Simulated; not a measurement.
# C5OH10, PBE: a self-consistent calculation at fixed positions

Program: an electronic-structure code (development build), plane waves with its own PAW datasets. The system is an isolated atom, molecule or cluster in a periodic box.

## Input

Lengths are in Å, energies in eV and positions fractional. Keys for the starting density, mixing and convergence are left out.

```yaml
crystal:
  lattice:
    - [16.605809, 0.0, 0.0]
    - [0.0, 14.715982, 0.0]
    - [0.0, 0.0, 14.426469]
  atoms:
    - { symbol: C, position: [0.599273427, 0.520526876, 0.463167358] }
    - { symbol: C, position: [0.549523582, 0.435741448, 0.488772814] }
    - { symbol: C, position: [0.468428772, 0.481175432, 0.529866283] }
    - { symbol: O, position: [0.566846475, 0.595039605, 0.516504759] }
    - { symbol: C, position: [0.484149443, 0.580434506, 0.536327784] }
    - { symbol: C, position: [0.393234689, 0.451815629, 0.479453047] }
    - { symbol: H, position: [0.657501737, 0.505161879, 0.495039439] }
    - { symbol: H, position: [0.60063584, 0.531078053, 0.394237885] }
    - { symbol: H, position: [0.583269812, 0.391093313, 0.535582882] }
    - { symbol: H, position: [0.529433676, 0.407095539, 0.425407219] }
    - { symbol: H, position: [0.470003144, 0.447702853, 0.6032158] }
    - { symbol: H, position: [0.448594916, 0.613518087, 0.489590282] }
    - { symbol: H, position: [0.473464504, 0.60788903, 0.605762115] }
    - { symbol: H, position: [0.342498263, 0.472704923, 0.520984081] }
    - { symbol: H, position: [0.395583534, 0.386481913, 0.461226967] }
    - { symbol: H, position: [0.398295334, 0.495440024, 0.411082726] }
kpoints:
  mp_grid: { grid: [1, 1, 1], shift: [0.0, 0.0, 0.0] }
magnetization:
  spin_polarized: false
scf:
  occupations: { method: fermi_dirac }
  lower_state_search: "off"
hamiltonian:
  pseudopotentials: { kind: paw }
  xc: pbe
basis:
  ecutwfc: 420
```

## Result

- Free energy: -1980.7171 eV per cell, -123.7948 eV per atom (its zero depends on the PAW datasets)
- Energy extrapolated to zero smearing: -1980.7171 eV per cell
- Valence electrons: 36
- k-points at the start of the run: 1
- Spin: not polarised

Electrons near each atom are the smooth valence density's integral over a sphere (radii in Å: C 1.06, O 0.95, H 0.66). The spheres may overlap, only waves up to 11 Å⁻¹ are summed, and the values aren't ionic charges.

| Atom | Electrons |
|---|---|
| C 1 | 4.82 |
| C 2 | 4.59 |
| C 3 | 4.60 |
| O 4 | 5.95 |
| C 5 | 4.94 |
| C 6 | 4.69 |
| H 7 | 0.89 |
| H 8 | 1.00 |
| H 9 | 0.87 |
| H 10 | 0.92 |
| H 11 | 0.81 |
| H 12 | 0.99 |
| H 13 | 0.88 |
| H 14 | 0.89 |
| H 15 | 1.00 |
| H 16 | 0.78 |

Long-wave Fourier components of the smooth valence density, as its integral over the cell times exp(-iG·r), in electrons:

| h k l | d, Å | Re | Im |
|---|---|---|---|
| 1 0 0 | 16.606 | -31.3 | 1.78 |
| 0 1 0 | 14.716 | -32.0 | 1.83 |
| 0 0 1 | 14.427 | -34.0 | 0.22 |
| 1 1 0 | 11.014 | 25.8 | -3.43 |
| 1 -1 0 | 11.014 | 29.6 | 0.47 |
| 1 0 1 | 10.891 | 30.0 | -2.38 |
| 1 0 -1 | 10.891 | 29.1 | -1.13 |
| 0 1 1 | 10.302 | 29.1 | -1.74 |
| 0 1 -1 | 10.302 | 31.3 | -1.75 |
| 1 1 1 | 8.754 | -23.7 | 3.88 |
| 1 1 -1 | 8.754 | -24.9 | 2.75 |
| 1 -1 1 | 8.754 | -29.5 | -0.19 |
| 1 -1 -1 | 8.754 | -26.5 | -0.63 |
| 2 0 0 | 8.303 | 19.9 | -3.31 |

This state isn't known to be the ground state.
